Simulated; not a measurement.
# Mg2V4O8, PBE +U: a self-consistent calculation at fixed positions

Program: an electronic-structure code (development build), plane waves with its own PAW datasets. The cell matches entry 9012338 of the Crystallography Open Database, at 0.969 times its volume per atom.

## Input

Lengths are in Å, energies in eV and positions fractional. Keys for the starting density, mixing and convergence are left out.

```yaml
crystal:
  lattice:
    - [0.0, 4.16541222, 4.16541222]
    - [4.16541222, 0.0, 4.16541222]
    - [4.16541222, 4.16541222, 0.0]
  atoms:
    - { symbol: Mg, position: [0.0, 0.0, 0.0], spin: 0.0 }
    - { symbol: Mg, position: [0.25, 0.25, 0.25], spin: 0.0 }
    - { symbol: V, position: [0.625, 0.625, 0.625], spin: 2.0 }
    - { symbol: V, position: [0.125, 0.625, 0.625], spin: -2.0 }
    - { symbol: V, position: [0.625, 0.625, 0.125], spin: 2.0 }
    - { symbol: V, position: [0.625, 0.125, 0.625], spin: -2.0 }
    - { symbol: O, position: [0.384, 0.384, 0.384], spin: 0.0 }
    - { symbol: O, position: [0.402, 0.866, 0.866], spin: 0.0 }
    - { symbol: O, position: [0.384, 0.384, 0.848], spin: 0.0 }
    - { symbol: O, position: [0.866, 0.402, 0.866], spin: 0.0 }
    - { symbol: O, position: [0.848, 0.384, 0.384], spin: 0.0 }
    - { symbol: O, position: [0.866, 0.866, 0.866], spin: 0.0 }
    - { symbol: O, position: [0.384, 0.848, 0.384], spin: 0.0 }
    - { symbol: O, position: [0.866, 0.866, 0.402], spin: 0.0 }
kpoints:
  mp_grid: { grid: [4, 4, 4], shift: [0.0, 0.0, 0.0] }
magnetization:
  spin_polarized: true
scf:
  occupations: { method: fermi_dirac }
hamiltonian:
  pseudopotentials: { kind: paw }
  xc: pbe
  hubbard:
    projectors: all-electron-ortho-atomic
    sites:
      - { species: V, l: d, u_eff: 1.14 }
      - { species: O, l: p, u_eff: 4.16 }
basis:
  ecutwfc: 420
```

## Result

- Free energy: -20035.3633 eV per cell, -1431.0974 eV per atom (its zero depends on the PAW datasets)
- Energy extrapolated to zero smearing: -20035.3488 eV per cell
- Valence electrons: 120
- k-points at the start of the run: 36 (the crystal's symmetry wasn't imposed)
- Spin: collinear
- Total spin moment of the cell: about 0.0 μB

Electrons near each atom are the smooth valence density's integral over a sphere (radii in Å: Mg 1.40, V 1.40, O 0.95). The spheres may overlap, only waves up to 11 Å⁻¹ are summed, and the values aren't ionic charges. The spin moments are the program's own, from other spheres that don't overlap.

| Atom | Electrons | Spin moment, μB |
|---|---|---|
| Mg 1 | 10.01 | 0.00 |
| Mg 2 | 10.01 | 0.00 |
| V 3 | 12.83 | 1.45 |
| V 4 | 12.83 | -1.45 |
| V 5 | 12.84 | 1.47 |
| V 6 | 12.84 | -1.47 |
| O 7 | 5.85 | 0.02 |
| O 8 | 5.85 | -0.02 |
| O 9 | 5.86 | -0.01 |
| O 10 | 5.86 | 0.01 |
| O 11 | 5.85 | -0.02 |
| O 12 | 5.85 | 0.02 |
| O 13 | 5.86 | 0.01 |
| O 14 | 5.86 | -0.01 |

Long-wave Fourier components of the smooth valence density, as its integral over the cell times exp(-iG·r), in electrons:

| h k l | d, Å | Re | Im |
|---|---|---|---|
| 0 0 1 | 4.810 | -9.09 | 9.09 |
| 0 1 0 | 4.810 | -9.09 | 9.09 |
| 1 0 0 | 4.810 | -9.08 | 9.08 |
| 1 1 1 | 4.810 | -9.08 | -9.08 |
| 0 1 -1 | 2.945 | 14.6 | 0.00 |
| 1 0 -1 | 2.945 | 14.6 | 0.00 |
| 1 1 2 | 2.945 | 14.6 | 0.00 |
| 1 2 1 | 2.945 | 14.6 | 0.00 |
| 1 -1 0 | 2.945 | 14.6 | 0.00 |
| 2 1 1 | 2.945 | 14.6 | 0.00 |
| 0 1 2 | 2.512 | 16.1 | 16.1 |
| 0 2 1 | 2.512 | 16.1 | 16.1 |
| 1 0 2 | 2.512 | 16.1 | 16.1 |
| 1 1 -1 | 2.512 | 16.1 | -16.1 |

This state isn't known to be the ground state.
